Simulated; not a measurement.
# Pd3S7P2Se, r2SCAN: a self-consistent calculation at fixed positions

Program: an electronic-structure code (development build), plane waves with its own PAW datasets. The cell is a crystal's, with a point defect. It was generated, and needn't be a real material.

## Input

Lengths are in Å, energies in eV and positions fractional. Keys for the starting density, mixing and convergence are left out.

```yaml
crystal:
  lattice:
    - [7.069222, -0.035788, -0.034326]
    - [-3.565604, 5.84339, -0.075944]
    - [-0.03635, -0.113848, 7.345918]
  atoms:
    - { symbol: Pd, position: [0.49278, 0.992939, 0.00581] }
    - { symbol: Pd, position: [0.999305, 0.513453, 0.989745] }
    - { symbol: Pd, position: [0.476986, 0.490115, 0.00329] }
    - { symbol: S, position: [0.162149, 0.805431, 0.194557] }
    - { symbol: S, position: [0.175836, 0.343187, 0.170062] }
    - { symbol: S, position: [0.650013, 0.810271, 0.171231] }
    - { symbol: S, position: [0.841303, 0.172724, 0.799638] }
    - { symbol: S, position: [0.348027, 0.165276, 0.814818] }
    - { symbol: S, position: [0.799462, 0.641819, 0.824456] }
    - { symbol: P, position: [0.352551, 0.680091, 0.303682] }
    - { symbol: P, position: [0.670755, 0.348793, 0.702839] }
    - { symbol: Se, position: [0.30829, 0.650016, 0.590451] }
    - { symbol: S, position: [0.657645, 0.320236, 0.412146] }
kpoints:
  mp_grid: { grid: [3, 3, 3], shift: [0.5, 0.5, 0.5] }
magnetization:
  spin_polarized: false
scf:
  occupations: { method: fermi_dirac }
  lower_state_search: "off"
hamiltonian:
  pseudopotentials: { kind: paw }
  xc: r2scan
basis:
  ecutwfc: 500
```

## Result

- Free energy: -34296.9309 eV per cell, -2638.2255 eV per atom (its zero depends on the PAW datasets)
- Energy extrapolated to zero smearing: -34296.9267 eV per cell
- Valence electrons: 122
- k-points at the start of the run: 14
- Spin: not polarised

Electrons near each atom are the smooth valence density's integral over a sphere (radii in Å: Pd 1.40, S 1.32, P 1.39, Se 1.40). The spheres may overlap, only waves up to 11 Å⁻¹ are summed, and the values aren't ionic charges.

| Atom | Electrons |
|---|---|
| Pd 1 | 17.29 |
| Pd 2 | 17.49 |
| Pd 3 | 17.74 |
| S 4 | 5.52 |
| S 5 | 5.47 |
| S 6 | 5.61 |
| S 7 | 5.28 |
| S 8 | 5.47 |
| S 9 | 5.72 |
| P 10 | 5.35 |
| P 11 | 5.42 |
| Se 12 | 15.07 |
| S 13 | 5.23 |

Long-wave Fourier components of the smooth valence density, as its integral over the cell times exp(-iG·r), in electrons:

| h k l | d, Å | Re | Im |
|---|---|---|---|
| 0 0 1 | 7.343 | 42.5 | 5.74 |
| 1 -1 0 | 6.071 | -25.6 | 7.93 |
| 1 0 0 | 6.014 | -24.5 | -11.8 |
| 0 1 0 | 5.823 | -27.5 | 8.80 |
| 1 0 -1 | 4.711 | -3.02 | 4.60 |
| 1 -1 1 | 4.697 | 0.07 | -9.30 |
| 1 -1 -1 | 4.661 | -7.33 | -3.13 |
| 0 1 -1 | 4.634 | -10.2 | -0.56 |
| 1 0 1 | 4.597 | -10.5 | 5.15 |
| 0 1 1 | 4.494 | -0.44 | -8.69 |
| 0 0 2 | 3.671 | 29.6 | -8.29 |
| 2 -1 0 | 3.534 | 0.09 | 0.47 |
| 1 -2 0 | 3.418 | -0.13 | 2.14 |
| 1 1 0 | 3.388 | -0.34 | 4.30 |

This state isn't known to be the ground state.
